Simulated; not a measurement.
# Th2Ir10, a composed functional: a self-consistent calculation at fixed positions

Program: an electronic-structure code (development build), plane waves with its own PAW datasets. The cell is disordered. It was generated, and needn't be a real material.

## Input

Lengths are in Å, energies in eV and positions fractional. Keys for the starting density, mixing and convergence are left out.

```yaml
crystal:
  lattice:
    - [5.859239, -0.283913, -0.047121]
    - [1.990548, 5.601244, -0.0771]
    - [0.142383, -1.499128, 6.852915]
  atoms:
    - { symbol: Th, position: [0.354946, 0.684516, 0.087188] }
    - { symbol: Th, position: [0.139864, 0.579341, 0.489884] }
    - { symbol: Ir, position: [0.799829, 0.299835, 0.060019] }
    - { symbol: Ir, position: [0.489283, 0.167616, 0.869196] }
    - { symbol: Ir, position: [0.035217, 0.134135, 0.316164] }
    - { symbol: Ir, position: [0.280771, 0.01661, 0.586984] }
    - { symbol: Ir, position: [0.892672, 0.865744, 0.86968] }
    - { symbol: Ir, position: [0.640708, 0.568876, 0.43959] }
    - { symbol: Ir, position: [0.786197, 0.247602, 0.641458] }
    - { symbol: Ir, position: [0.072029, 0.421263, 0.847371] }
    - { symbol: Ir, position: [0.512185, 0.117392, 0.219882] }
    - { symbol: Ir, position: [0.841045, 0.718529, 0.180662] }
kpoints:
  mp_grid: { grid: [3, 3, 3], shift: [0.0, 0.0, 0.0] }
magnetization:
  spin_polarized: false
scf:
  occupations: { method: gaussian, width: 0.1579 }
  lower_state_search: "off"
hamiltonian:
  pseudopotentials: { kind: paw }
  xc: { exchange: rpbe, correlation: lda }
basis:
  ecutwfc: 420
```

## Result

- Free energy: -147099.9284 eV per cell, -12258.3274 eV per atom (its zero depends on the PAW datasets)
- Energy extrapolated to zero smearing: -147099.8453 eV per cell
- Valence electrons: 194
- k-points at the start of the run: 14
- Spin: not polarised

Electrons near each atom are the smooth valence density's integral over a sphere (radii in Å: Th 1.40, Ir 1.40). The spheres may overlap, only waves up to 11 Å⁻¹ are summed, and the values aren't ionic charges.

| Atom | Electrons |
|---|---|
| Th 1 | 8.76 |
| Th 2 | 8.79 |
| Ir 3 | 16.48 |
| Ir 4 | 16.39 |
| Ir 5 | 16.25 |
| Ir 6 | 16.08 |
| Ir 7 | 16.22 |
| Ir 8 | 16.08 |
| Ir 9 | 16.06 |
| Ir 10 | 16.40 |
| Ir 11 | 16.07 |
| Ir 12 | 16.33 |

Long-wave Fourier components of the smooth valence density, as its integral over the cell times exp(-iG·r), in electrons:

| h k l | d, Å | Re | Im |
|---|---|---|---|
| 0 0 1 | 6.837 | 8.62 | -4.99 |
| 1 0 0 | 5.594 | 13.4 | 23.4 |
| 0 1 0 | 5.548 | 7.78 | -26.7 |
| 0 1 -1 | 4.873 | -11.9 | -3.41 |
| 1 1 0 | 4.709 | -6.38 | -4.21 |
| 1 0 1 | 4.530 | 13.7 | 20.5 |
| 1 0 -1 | 4.154 | -5.19 | 6.44 |
| 1 1 -1 | 4.106 | 0.60 | 34.4 |
| 0 1 1 | 3.903 | 11.4 | -1.22 |
| 1 1 1 | 3.685 | -23.8 | 29.6 |
| 1 -1 0 | 3.454 | -11.9 | -18.5 |
| 0 0 2 | 3.419 | -4.27 | 3.71 |
| 1 -1 1 | 3.356 | -13.1 | -10.7 |
| 0 1 -2 | 3.253 | -17.1 | 14.2 |

This state isn't known to be the ground state.
